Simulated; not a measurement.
# Zn2SrSb2, PBE: a self-consistent calculation at fixed positions

Program: an electronic-structure code (development build), plane waves with its own PAW datasets. The cell is strained, with displaced atoms. It was generated, and needn't be a real material.

## Input

Lengths are in Å, energies in eV and positions fractional. Keys for the starting density, mixing and convergence are left out.

```yaml
crystal:
  lattice:
    - [2.209494, 3.835865, 0.150553]
    - [-2.249163, 3.858768, 0.149432]
    - [0.001922, 0.296974, 7.840221]
  atoms:
    - { symbol: Zn, position: [0.349634, 0.342406, 0.648978] }
    - { symbol: Zn, position: [0.698213, 0.683218, 0.370443] }
    - { symbol: Sr, position: [0.992772, 0.954639, 0.991303] }
    - { symbol: Sb, position: [0.346371, 0.324157, 0.267153] }
    - { symbol: Sb, position: [0.688201, 0.654485, 0.726757] }
kpoints:
  mp_grid: { grid: [5, 5, 3], shift: [0.5, 0.0, 0.5] }
magnetization:
  spin_polarized: false
scf:
  occupations: { method: fermi_dirac }
hamiltonian:
  pseudopotentials: { kind: paw }
  xc: pbe
basis:
  ecutwfc: 420
```

## Result

- Free energy: -23153.4290 eV per cell, -4630.6858 eV per atom (its zero depends on the PAW datasets)
- Energy extrapolated to zero smearing: -23153.4267 eV per cell
- Valence electrons: 64
- k-points at the start of the run: 38
- Spin: not polarised

Electrons near each atom are the smooth valence density's integral over a sphere (radii in Å: Zn 1.40, Sr 1.40, Sb 1.40). The spheres may overlap, only waves up to 11 Å⁻¹ are summed, and the values aren't ionic charges.

| Atom | Electrons |
|---|---|
| Zn 1 | 11.21 |
| Zn 2 | 11.22 |
| Sr 3 | 8.06 |
| Sb 4 | 13.27 |
| Sb 5 | 13.32 |

Long-wave Fourier components of the smooth valence density, as its integral over the cell times exp(-iG·r), in electrons:

| h k l | d, Å | Re | Im |
|---|---|---|---|
| 0 0 1 | 7.823 | -9.27 | 1.24 |
| 0 0 2 | 3.911 | -18.3 | 0.30 |
| 0 1 0 | 3.873 | -14.3 | 1.67 |
| 1 1 0 | 3.839 | -15.7 | 4.80 |
| 1 0 0 | 3.838 | -12.8 | 2.67 |
| 1 1 1 | 3.556 | 18.8 | 3.12 |
| 0 1 1 | 3.524 | 6.91 | -2.07 |
| 1 0 1 | 3.501 | 6.45 | -1.71 |
| 0 1 -1 | 3.420 | 16.6 | 2.20 |
| 1 0 -1 | 3.393 | 16.4 | -1.75 |
| 1 1 -1 | 3.346 | 7.20 | -0.62 |
| 1 1 2 | 2.851 | 22.9 | -3.36 |
| 0 1 2 | 2.805 | 3.40 | 5.43 |
| 1 0 2 | 2.795 | 3.21 | 3.30 |

This state isn't known to be the ground state.
